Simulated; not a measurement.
# P2Tl2O8, PBE: a self-consistent calculation at fixed positions

Program: an electronic-structure code (development build), plane waves with its own PAW datasets. The cell is strained, with displaced atoms. It was generated, and needn't be a real material.

## Input

Lengths are in Å, energies in eV and positions fractional. Keys for the starting density, mixing and convergence are left out.

```yaml
crystal:
  lattice:
    - [2.628988, 4.015455, -0.060699]
    - [2.739037, -4.089577, 0.024139]
    - [0.047918, 0.074893, -7.052802]
  atoms:
    - { symbol: P, position: [0.375604, 0.645484, 0.762131] }
    - { symbol: P, position: [0.626302, 0.357799, 0.26104] }
    - { symbol: Tl, position: [0.980439, 0.997313, 0.983114] }
    - { symbol: Tl, position: [0.975202, 0.973981, 0.507407] }
    - { symbol: O, position: [0.711062, 0.772936, 0.733091] }
    - { symbol: O, position: [0.283592, 0.240681, 0.241061] }
    - { symbol: O, position: [0.77616, 0.724979, 0.24848] }
    - { symbol: O, position: [0.212682, 0.265392, 0.758886] }
    - { symbol: O, position: [0.254418, 0.7658, 0.939411] }
    - { symbol: O, position: [0.743085, 0.242663, 0.449032] }
    - { symbol: O, position: [0.766906, 0.246122, 0.081856] }
    - { symbol: O, position: [0.235687, 0.729089, 0.566446] }
kpoints:
  mp_grid: { grid: [4, 4, 3], shift: [0.5, 0.5, 0.0] }
magnetization:
  spin_polarized: false
scf:
  occupations: { method: fermi_dirac }
  lower_state_search: "off"
hamiltonian:
  pseudopotentials: { kind: paw }
  xc: pbe
basis:
  ecutwfc: 420
```

## Result

- Free energy: -28935.0459 eV per cell, -2411.2538 eV per atom (its zero depends on the PAW datasets)
- Energy extrapolated to zero smearing: -28935.0457 eV per cell
- Valence electrons: 84
- k-points at the start of the run: 24
- Spin: not polarised

Electrons near each atom are the smooth valence density's integral over a sphere (radii in Å: P 1.39, Tl 1.40, O 0.95). The spheres may overlap, only waves up to 11 Å⁻¹ are summed, and the values aren't ionic charges.

| Atom | Electrons |
|---|---|
| P 1 | 8.44 |
| P 2 | 8.39 |
| Tl 3 | 11.56 |
| Tl 4 | 11.48 |
| O 5 | 6.02 |
| O 6 | 5.88 |
| O 7 | 5.77 |
| O 8 | 5.77 |
| O 9 | 5.86 |
| O 10 | 5.79 |
| O 11 | 5.87 |
| O 12 | 5.76 |

Long-wave Fourier components of the smooth valence density, as its integral over the cell times exp(-iG·r), in electrons:

| h k l | d, Å | Re | Im |
|---|---|---|---|
| 0 0 1 | 7.051 | -0.34 | 1.40 |
| 0 1 0 | 4.532 | 15.0 | 1.49 |
| 1 0 0 | 4.418 | 14.8 | 2.53 |
| 1 -1 0 | 4.051 | 15.4 | 2.01 |
| 0 1 -1 | 3.812 | 12.5 | -3.39 |
| 0 1 1 | 3.812 | -10.7 | 0.29 |
| 1 0 1 | 3.784 | 11.3 | -0.61 |
| 1 0 -1 | 3.705 | -10.6 | -3.34 |
| 1 -1 1 | 3.545 | -9.56 | 2.07 |
| 0 0 2 | 3.526 | 5.50 | -1.19 |
| 1 -1 -1 | 3.480 | 10.1 | -0.04 |
| 1 0 2 | 2.787 | 16.5 | 1.52 |
| 0 1 -2 | 2.783 | 14.3 | 0.36 |
| 0 1 2 | 2.783 | 14.5 | 2.59 |

This state isn't known to be the ground state.
